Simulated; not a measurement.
# Ru2Ge2Nd, PBE +U: a self-consistent calculation at fixed positions

Program: an electronic-structure code (development build), plane waves with its own PAW datasets. The cell matches entry 1540157 of the Crystallography Open Database, at 1.043 times its volume per atom.

## Input

Lengths are in Å, energies in eV and positions fractional. Keys for the starting density, mixing and convergence are left out.

```yaml
crystal:
  lattice:
    - [-2.16188821, 2.16188821, 5.02750551]
    - [2.16188821, -2.16188821, 5.02750551]
    - [2.16188821, 2.16188821, -5.02750551]
  atoms:
    - { symbol: Ru, position: [0.75, 0.25, 0.5], spin: 2.0 }
    - { symbol: Ru, position: [0.25, 0.75, 0.5], spin: 2.0 }
    - { symbol: Ge, position: [0.38, 0.38, 0.0] }
    - { symbol: Ge, position: [0.62, 0.62, 0.0] }
    - { symbol: Nd, position: [0.0, 0.0, 0.0], spin: 3.0 }
kpoints:
  mp_grid: { grid: [5, 5, 6], shift: [0.0, 0.0, 0.0] }
magnetization:
  spin_polarized: true
scf:
  occupations: { method: fermi_dirac, width: 0.0165 }
hamiltonian:
  pseudopotentials: { kind: paw }
  xc: pbe
  hubbard: { projectors: atomic, sites: [{ species: Nd, l: f, u_eff: 4.19 }] }
basis:
  ecutwfc: 420
```

## Result

- Free energy: -27680.4933 eV per cell, -5536.0987 eV per atom (its zero depends on the PAW datasets)
- Energy extrapolated to zero smearing: -27680.4919 eV per cell
- Valence electrons: 74
- k-points at the start of the run: 76 (the crystal's symmetry wasn't imposed)
- Spin: collinear
- Total spin moment of the cell: about 3.1 μB

Electrons near each atom are the smooth valence density's integral over a sphere (radii in Å: Ru 1.40, Ge 1.40, Nd 1.40). The spheres may overlap, only waves up to 11 Å⁻¹ are summed, and the values aren't ionic charges. The spin moments are the program's own, from other spheres that don't overlap.

| Atom | Electrons | Spin moment, μB |
|---|---|---|
| Ru 1 | 15.21 | -0.03 |
| Ru 2 | 15.21 | -0.03 |
| Ge 3 | 13.33 | 0.00 |
| Ge 4 | 13.33 | 0.00 |
| Nd 5 | 11.39 | 3.06 |

Eigenvalues of the Hubbard occupation matrices (spin up; spin down):

- Nd 5 4f: 0.01 0.02 0.02 0.03 1.00 1.00 1.00; 0.01 0.01 0.01 0.01 0.01 0.01 0.01

Long-wave Fourier components of the smooth valence density, as its integral over the cell times exp(-iG·r), in electrons:

| h k l | d, Å | Re | Im |
|---|---|---|---|
| 1 1 -1 | 5.027 | -14.8 | 0.00 |
| 0 1 0 | 3.972 | -7.48 | 0.00 |
| 0 1 -1 | 3.972 | -7.49 | 0.00 |
| 1 0 0 | 3.972 | -7.49 | 0.00 |
| 1 0 -1 | 3.972 | -7.49 | 0.00 |
| 0 0 1 | 3.057 | 6.50 | 0.00 |
| 1 -1 0 | 3.057 | 6.50 | 0.00 |
| 2 1 -2 | 2.649 | 16.8 | 0.00 |
| 1 2 -2 | 2.649 | 16.8 | 0.00 |
| 1 2 -1 | 2.649 | 16.8 | 0.00 |
| 2 1 -1 | 2.649 | 16.8 | 0.00 |
| 0 2 -1 | 2.612 | 23.1 | 0.00 |
| 1 1 0 | 2.612 | 23.2 | 0.00 |
| 1 1 -2 | 2.612 | 23.2 | 0.00 |

This state isn't known to be the ground state. An open f shell has many self-consistent states, and a run often ends in a higher one.
